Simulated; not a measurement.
# Zr2Fe2Cl12, LDA: a self-consistent calculation at fixed positions

Program: an electronic-structure code (development build), plane waves with its own PAW datasets. The cell is strained, with displaced atoms. It was generated, and needn't be a real material.

## Input

Lengths are in Å, energies in eV and positions fractional. Keys for the starting density, mixing and convergence are left out.

```yaml
crystal:
  lattice:
    - [3.052775, 5.28755, -3.0e-06]
    - [-3.052732, 5.287525, 2.4e-05]
    - [-5.1e-05, 2.3e-05, 11.453141]
  atoms:
    - { symbol: Zr, position: [0.680702, 0.641351, 0.741433] }
    - { symbol: Zr, position: [0.300296, 0.365247, 0.243075] }
    - { symbol: Fe, position: [0.968344, 0.028179, 0.736256] }
    - { symbol: Fe, position: [0.051627, 0.970204, 0.218022] }
    - { symbol: Cl, position: [0.31438, 0.021001, 0.630495] }
    - { symbol: Cl, position: [0.643168, 0.318348, 0.626869] }
    - { symbol: Cl, position: [0.935199, 0.727376, 0.64493] }
    - { symbol: Cl, position: [0.696136, 0.946901, 0.860358] }
    - { symbol: Cl, position: [0.003068, 0.336554, 0.890721] }
    - { symbol: Cl, position: [0.330755, 0.750617, 0.876042] }
    - { symbol: Cl, position: [0.685967, 0.993888, 0.369524] }
    - { symbol: Cl, position: [0.335853, 0.7021, 0.345472] }
    - { symbol: Cl, position: [0.078703, 0.252564, 0.384147] }
    - { symbol: Cl, position: [0.33852, 0.968477, 0.124442] }
    - { symbol: Cl, position: [0.019046, 0.707884, 0.129319] }
    - { symbol: Cl, position: [0.667931, 0.339375, 0.135362] }
kpoints:
  mp_grid: { grid: [4, 4, 2], shift: [0.0, 0.0, 0.5] }
magnetization:
  spin_polarized: false
scf:
  occupations: { method: fermi_dirac }
  lower_state_search: "off"
hamiltonian:
  pseudopotentials: { kind: paw }
  xc: lda
basis:
  ecutwfc: 420
```

## Result

- Free energy: -29540.4054 eV per cell, -1846.2753 eV per atom (its zero depends on the PAW datasets)
- Energy extrapolated to zero smearing: -29540.2900 eV per cell
- Valence electrons: 140
- k-points at the start of the run: 16
- Spin: not polarised

Electrons near each atom are the smooth valence density's integral over a sphere (radii in Å: Zr 1.40, Fe 1.40, Cl 1.28). The spheres may overlap, only waves up to 11 Å⁻¹ are summed, and the values aren't ionic charges.

| Atom | Electrons |
|---|---|
| Zr 1 | 10.32 |
| Zr 2 | 10.04 |
| Fe 3 | 15.65 |
| Fe 4 | 16.34 |
| Cl 5 | 6.18 |
| Cl 6 | 6.24 |
| Cl 7 | 6.43 |
| Cl 8 | 6.27 |
| Cl 9 | 6.13 |
| Cl 10 | 6.20 |
| Cl 11 | 6.12 |
| Cl 12 | 6.25 |
| Cl 13 | 6.19 |
| Cl 14 | 6.32 |
| Cl 15 | 6.48 |
| Cl 16 | 6.19 |

Long-wave Fourier components of the smooth valence density, as its integral over the cell times exp(-iG·r), in electrons:

| h k l | d, Å | Re | Im |
|---|---|---|---|
| 0 0 1 | 11.453 | 2.94 | -0.14 |
| 0 0 2 | 5.727 | -50.6 | -10.0 |
| 1 0 0 | 5.287 | 20.5 | -3.14 |
| 1 1 0 | 5.287 | 20.6 | -4.87 |
| 0 1 0 | 5.287 | 25.8 | 4.41 |
| 1 0 -1 | 4.801 | 29.2 | -3.09 |
| 1 1 1 | 4.801 | 15.6 | -5.82 |
| 0 1 1 | 4.801 | -9.42 | 5.56 |
| 1 0 1 | 4.801 | -23.6 | -1.76 |
| 1 1 -1 | 4.801 | -10.1 | 1.60 |
| 0 1 -1 | 4.801 | 7.76 | 3.11 |
| 1 0 -2 | 3.885 | -17.2 | 5.69 |
| 1 1 2 | 3.885 | -15.4 | -11.2 |
| 0 1 2 | 3.885 | -15.4 | -8.04 |

This state isn't known to be the ground state.
